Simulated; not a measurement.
# Sb4Te2Se4, PBE: a self-consistent calculation at fixed positions

Program: an electronic-structure code (development build), plane waves with its own PAW datasets. The cell is strained, with displaced atoms. It was generated, and needn't be a real material.

## Input

Lengths are in Å, energies in eV and positions fractional. Keys for the starting density, mixing and convergence are left out.

```yaml
crystal:
  lattice:
    - [5.981506, 3.526872, -0.104633]
    - [-1.971891, 3.488864, -0.125631]
    - [0.014131, -2.664601, 9.993229]
  atoms:
    - { symbol: Sb, position: [0.225534, 0.475024, 0.130255] }
    - { symbol: Sb, position: [0.665897, 0.125935, 0.172595] }
    - { symbol: Sb, position: [0.279695, 0.880587, 0.780136] }
    - { symbol: Sb, position: [0.811807, 0.438033, 0.803014] }
    - { symbol: Te, position: [0.03888, 0.285188, 0.602894] }
    - { symbol: Te, position: [0.611399, 0.73361, 0.631597] }
    - { symbol: Se, position: [0.333532, 0.257166, 0.323827] }
    - { symbol: Se, position: [0.885637, 0.726478, 0.375106] }
    - { symbol: Se, position: [0.518595, 0.504429, 0.961594] }
    - { symbol: Se, position: [0.043152, 0.983012, 0.006973] }
kpoints:
  mp_grid: { grid: [3, 5, 2], shift: [0.0, 0.5, 0.0] }
magnetization:
  spin_polarized: false
scf:
  occupations: { method: fermi_dirac }
  lower_state_search: "off"
hamiltonian:
  pseudopotentials: { kind: paw }
  xc: pbe
basis:
  ecutwfc: 420
```

## Result

- Free energy: -61772.4356 eV per cell, -6177.2436 eV per atom (its zero depends on the PAW datasets)
- Energy extrapolated to zero smearing: -61772.3994 eV per cell
- Valence electrons: 156
- k-points at the start of the run: 16
- Spin: not polarised

Electrons near each atom are the smooth valence density's integral over a sphere (radii in Å: Sb 1.40, Te 1.40, Se 1.40). The spheres may overlap, only waves up to 11 Å⁻¹ are summed, and the values aren't ionic charges.

| Atom | Electrons |
|---|---|
| Sb 1 | 13.24 |
| Sb 2 | 12.80 |
| Sb 3 | 12.97 |
| Sb 4 | 13.14 |
| Te 5 | 14.09 |
| Te 6 | 14.14 |
| Se 7 | 14.98 |
| Se 8 | 14.78 |
| Se 9 | 14.98 |
| Se 10 | 15.19 |

Long-wave Fourier components of the smooth valence density, as the integral over the cell of the density times exp(-iG·r), in electrons:

| h k l | d, Å | Re | Im |
|---|---|---|---|
| 0 0 1 | 9.896 | 13.7 | 2.94 |
| 1 0 0 | 6.871 | 4.11 | -1.97 |
| 1 0 -1 | 6.069 | -0.68 | -10.2 |
| 1 0 1 | 5.297 | -15.7 | -6.95 |
| 0 0 2 | 4.948 | -7.99 | -5.06 |
| 1 0 -2 | 4.322 | 11.6 | 0.42 |
| 0 1 -1 | 3.969 | 14.5 | -0.29 |
| 0 1 0 | 3.876 | -11.1 | -4.07 |
| 1 0 2 | 3.766 | 8.81 | 0.82 |
| 0 1 -2 | 3.518 | 7.45 | 10.1 |
| 1 1 -1 | 3.496 | -14.4 | -7.95 |
| 2 0 0 | 3.435 | -1.99 | -3.16 |
| 1 -1 0 | 3.404 | 23.0 | -3.63 |
| 2 0 -1 | 3.401 | -7.02 | -22.4 |

This state isn't known to be the ground state.
